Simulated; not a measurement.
# BeRu, PBE with spin-orbit coupling: a self-consistent calculation at fixed positions

Program: an electronic-structure code (development build), plane waves with its own PAW datasets. The cell is a known structure type with other elements put in, then strained and with its atoms displaced. It was generated, and needn't be a real material.

## Input

Lengths are in Å, energies in eV and positions fractional. Keys for the starting density, mixing and convergence are left out.

```yaml
crystal:
  lattice:
    - [2.818401, 0.000656, -0.023322]
    - [0.000656, 2.703332, 0.029877]
    - [-0.023322, 0.029877, 2.901055]
  atoms:
    - { symbol: Be, position: [0.038651, 0.022027, 0.00689] }
    - { symbol: Ru, position: [0.595116, 0.486121, 0.540273], spin: 2, spin_axis: [-0.93805, -0.12406, -0.32353] }
kpoints:
  mp_grid: { grid: [6, 7, 6], shift: [0.0, 0.5, 0.5] }
magnetization:
  noncollinear: true
  spin_orbit: true
scf:
  occupations: { method: fermi_dirac, width: 0.0153 }
hamiltonian:
  pseudopotentials: { kind: paw_fr }
  xc: pbe
basis:
  ecutwfc: 420
```

## Result

- Free energy: -5973.1378 eV per cell, -2986.5689 eV per atom (its zero depends on the PAW datasets)
- Energy extrapolated to zero smearing: -5973.1369 eV per cell
- Valence electrons: 18
- k-points at the start of the run: 252
- Spin: spinor wavefunctions
- Total spin moment of the cell: about (0.0, -0.2, 0.0) μB

Electrons near each atom are the smooth valence density's integral over a sphere (radii in Å: Be 1.31, Ru 1.40). The spheres may overlap, only waves up to 11 Å⁻¹ are summed, and the values aren't ionic charges. The spin moments are the program's own, under a smooth weight round each atom that overlaps its neighbours', so an atom can show some of a neighbour's spin and they needn't add up to the total.

| Atom | Electrons | Spin moment (x, y, z), μB |
|---|---|---|
| Be 1 | 2.52 | 0.00, -0.02, 0.00 |
| Ru 2 | 15.36 | 0.00, -0.17, -0.01 |

Long-wave Fourier components of the smooth valence density, as its integral over the cell times exp(-iG·r), in electrons:

| h k l | d, Å | Re | Im |
|---|---|---|---|
| 0 0 1 | 2.900 | -8.48 | 2.34 |
| 1 0 0 | 2.818 | -6.98 | 5.02 |
| 0 1 0 | 2.703 | -8.21 | -0.85 |
| 1 0 -1 | 2.038 | 5.66 | -2.01 |
| 1 0 1 | 2.005 | 3.85 | -4.31 |
| 0 1 1 | 1.999 | 5.72 | -0.96 |
| 0 1 -1 | 1.957 | 5.23 | 1.82 |
| 1 1 0 | 1.951 | 4.84 | -2.70 |
| 1 -1 0 | 1.950 | 4.29 | -3.45 |
| 1 -1 -1 | 1.639 | -3.60 | 1.64 |
| 1 1 1 | 1.622 | -2.81 | 2.66 |
| 1 1 -1 | 1.616 | -3.71 | 0.98 |
| 1 -1 1 | 1.599 | -2.26 | 2.97 |
| 0 0 2 | 1.450 | 2.38 | -1.34 |

This state isn't known to be the ground state.
